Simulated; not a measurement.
# YbB2Ru3, r2SCAN: a self-consistent calculation at fixed positions

Program: an electronic-structure code (development build), plane waves with its own PAW datasets. The cell matches entry 4331432 of the Crystallography Open Database, at 1.048 times its volume per atom.

## Input

Lengths are in Å, energies in eV and positions fractional. Keys for the starting density, mixing and convergence are left out.

```yaml
crystal:
  lattice:
    - [2.770253, 4.798216, 0.0]
    - [-2.770253, 4.798216, 0.0]
    - [0.0, 0.0, 3.05063]
  atoms:
    - { symbol: Yb, position: [0.0, 0.0, 0.0] }
    - { symbol: B, position: [0.3333, 0.3334, 0.0] }
    - { symbol: B, position: [0.6666, 0.6667, 0.0] }
    - { symbol: Ru, position: [0.5, 0.5, 0.5] }
    - { symbol: Ru, position: [0.5, 0.0, 0.5] }
    - { symbol: Ru, position: [0.0, 0.5, 0.5] }
kpoints:
  mp_grid: { grid: [4, 4, 6], shift: [0.0, 0.0, 0.0] }
magnetization:
  spin_polarized: false
scf:
  occupations: { method: cold, width: 0.2667 }
  lower_state_search: standard
hamiltonian:
  pseudopotentials: { kind: paw }
  xc: r2scan
basis:
  ecutwfc: 500
```

## Result

- Free energy: -31793.3206 eV per cell, -5298.8868 eV per atom (its zero depends on the PAW datasets)
- Energy extrapolated to zero smearing: -31793.4156 eV per cell
- Valence electrons: 78
- k-points at the start of the run: 28
- Spin: not polarised

Electrons near each atom are the smooth valence density's integral over a sphere (radii in Å: Yb 1.40, B 1.15, Ru 1.40). The spheres may overlap, only waves up to 11 Å⁻¹ are summed, and the values aren't ionic charges.

| Atom | Electrons |
|---|---|
| Yb 1 | 22.07 |
| B 2 | 3.07 |
| B 3 | 3.07 |
| Ru 4 | 15.44 |
| Ru 5 | 15.44 |
| Ru 6 | 15.44 |

Long-wave Fourier components of the smooth valence density, as its integral over the cell times exp(-iG·r), in electrons:

| h k l | d, Å | Re | Im |
|---|---|---|---|
| 0 1 0 | 4.798 | 5.02 | 0.00 |
| 1 0 0 | 4.798 | 5.02 | 0.00 |
| 1 1 0 | 4.798 | 5.02 | 0.00 |
| 0 0 1 | 3.051 | -9.99 | 0.00 |
| 1 -1 0 | 2.770 | 8.87 | 0.00 |
| 1 2 0 | 2.770 | 8.87 | 0.00 |
| 2 1 0 | 2.770 | 8.87 | 0.00 |
| 0 1 1 | 2.574 | 22.0 | 0.00 |
| 0 1 -1 | 2.574 | 22.0 | 0.00 |
| 1 0 1 | 2.574 | 22.0 | 0.00 |
| 1 0 -1 | 2.574 | 22.0 | 0.00 |
| 1 1 1 | 2.574 | 22.0 | 0.00 |
| 1 1 -1 | 2.574 | 22.0 | 0.00 |
| 0 2 0 | 2.399 | 35.7 | 0.00 |

This state isn't known to be the ground state.
